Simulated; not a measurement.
# Cu2Se2, PBE +U: a self-consistent calculation at fixed positions

Program: an electronic-structure code (development build), plane waves with its own PAW datasets. The cell is a known structure type with other elements put in, at an estimated volume. It was generated, and needn't be a real material.

## Input

Lengths are in Å, energies in eV and positions fractional. Keys for the starting density, mixing and convergence are left out.

```yaml
crystal:
  lattice:
    - [5.35706018, 2.67853009, 2.67853009]
    - [2.67853009, 5.35706018, 2.67853009]
    - [2.67853009, 2.67853009, 5.35706018]
  atoms:
    - { symbol: Cu, position: [0.0, 0.0, 0.0], spin: 1.0 }
    - { symbol: Cu, position: [0.5, 0.5, 0.5], spin: -1.0 }
    - { symbol: Se, position: [0.25, 0.25, 0.25] }
    - { symbol: Se, position: [0.75, 0.75, 0.75] }
kpoints:
  mp_grid: { grid: [6, 6, 6], shift: [0.0, 0.0, 0.0] }
magnetization:
  spin_polarized: true
scf:
  occupations: { method: fermi_dirac, width: 0.0145 }
hamiltonian:
  pseudopotentials: { kind: paw }
  xc: pbe
  hubbard:
    projectors: all-electron-ortho-atomic
    sites: [{ species: Cu, l: d, u_eff: 4.08 }]
basis:
  ecutwfc: 420
```

## Result

- Free energy: -24187.4218 eV per cell, -6046.8555 eV per atom (its zero depends on the PAW datasets)
- Energy extrapolated to zero smearing: -24187.4207 eV per cell
- Valence electrons: 70
- k-points at the start of the run: 32
- Spin: collinear, with every site's spin moment under 0.01 μB

Electrons near each atom are the smooth valence density's integral over a sphere (radii in Å: Cu 1.40, Se 1.40). The spheres may overlap, only waves up to 11 Å⁻¹ are summed, and the values aren't ionic charges.

| Atom | Electrons |
|---|---|
| Cu 1 | 18.32 |
| Cu 2 | 18.32 |
| Se 3 | 14.89 |
| Se 4 | 14.89 |

Long-wave Fourier components of the smooth valence density, as the integral over the cell of the density times exp(-iG·r), in electrons:

| h k l | d, Å | Re | Im |
|---|---|---|---|
| 0 1 1 | 3.093 | 7.44 | 0.00 |
| 1 0 1 | 3.093 | 7.44 | 0.00 |
| 1 1 0 | 3.093 | 7.44 | 0.00 |
| 2 2 2 | 3.093 | 7.40 | 0.00 |
| 2 1 1 | 2.679 | 47.5 | 0.00 |
| 1 1 2 | 2.679 | 47.5 | 0.00 |
| 1 2 1 | 2.679 | 47.5 | 0.00 |
| 1 0 -1 | 1.894 | 36.6 | 0.00 |
| 1 -1 0 | 1.894 | 36.6 | 0.00 |
| 2 3 3 | 1.894 | 36.6 | 0.00 |
| 3 3 2 | 1.894 | 36.6 | 0.00 |
| 0 1 -1 | 1.894 | 36.6 | 0.00 |
| 3 2 3 | 1.894 | 36.6 | 0.00 |
| 2 0 0 | 1.615 | 6.53 | 0.00 |

This state isn't known to be the ground state.
